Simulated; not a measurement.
# K4Te2, a composed functional: a self-consistent calculation at fixed positions

Program: an electronic-structure code (development build), plane waves with its own PAW datasets. The cell is a slab in vacuum. It was generated, and needn't be a real material.

## Input

Lengths are in Å, energies in eV and positions fractional. Keys for the starting density, mixing and convergence are left out.

```yaml
crystal:
  lattice:
    - [5.655653, 0.0, 0.0]
    - [0.106109, -8.26113, 0.0]
    - [0.0, 0.0, 20.12150542]
  atoms:
    - { symbol: K, position: [0.748758, 0.502892, 0.4224336] }
    - { symbol: K, position: [0.231912, 0.021711, 0.5775664] }
    - { symbol: K, position: [0.768662, 0.996088, 0.43652485] }
    - { symbol: K, position: [0.244706, 0.52942, 0.57411684] }
    - { symbol: Te, position: [0.250821, 0.256815, 0.43446221] }
    - { symbol: Te, position: [0.722704, 0.761575, 0.56717318] }
kpoints:
  mp_grid: { grid: [3, 2, 1], shift: [0.5, 0.5, 0.0] }
magnetization:
  spin_polarized: false
scf:
  occupations: { method: methfessel_paxton, width: 0.1295 }
  lower_state_search: "off"
hamiltonian:
  pseudopotentials: { kind: paw }
  xc:
    exchange: { pbe: { weight: 1.0, kappa: 1.237, mu: 0.2398 } }
    correlation: { pbe: { weight: 1.0, beta: 0.0633 } }
efield:
  axis: 3
  dipole_correction: true
  amplitude: 0.135
basis:
  ecutwfc: 420
```

## Result

- Free energy: -20205.4469 eV per cell, -3367.5745 eV per atom (its zero depends on the PAW datasets)
- Energy extrapolated to zero smearing: -20205.4469 eV per cell
- Valence electrons: 68
- k-points at the start of the run: 3
- Spin: not polarised

Electrons near each atom are the smooth valence density's integral over a sphere (radii in Å: K 1.40, Te 1.40). The spheres may overlap, only waves up to 11 Å⁻¹ are summed, and the values aren't ionic charges.

| Atom | Electrons |
|---|---|
| K 1 | 7.82 |
| K 2 | 7.82 |
| K 3 | 7.84 |
| K 4 | 7.83 |
| Te 5 | 14.13 |
| Te 6 | 14.15 |

Long-wave Fourier components of the smooth valence density, as its integral over the cell times exp(-iG·r), in electrons:

| h k l | d, Å | Re | Im |
|---|---|---|---|
| 0 0 1 | 20.122 | -60.6 | 0.63 |
| 0 0 2 | 10.061 | 40.9 | -0.89 |
| 0 1 0 | 8.261 | 0.53 | 0.68 |
| 0 1 1 | 7.642 | -13.0 | 0.94 |
| 0 1 -1 | 7.642 | 11.7 | -2.06 |
| 0 0 3 | 6.707 | -15.2 | 0.56 |
| 0 1 2 | 6.385 | 22.6 | -2.08 |
| 0 1 -2 | 6.385 | -20.4 | 2.54 |
| 1 0 0 | 5.655 | -0.61 | -0.19 |
| 1 0 1 | 5.444 | 1.97 | -0.71 |
| 1 0 -1 | 5.444 | -0.85 | 0.78 |
| 0 1 3 | 5.207 | -27.0 | 2.23 |
| 0 1 -3 | 5.207 | 24.1 | -1.86 |
| 0 0 4 | 5.030 | -9.61 | 0.31 |

This state isn't known to be the ground state.
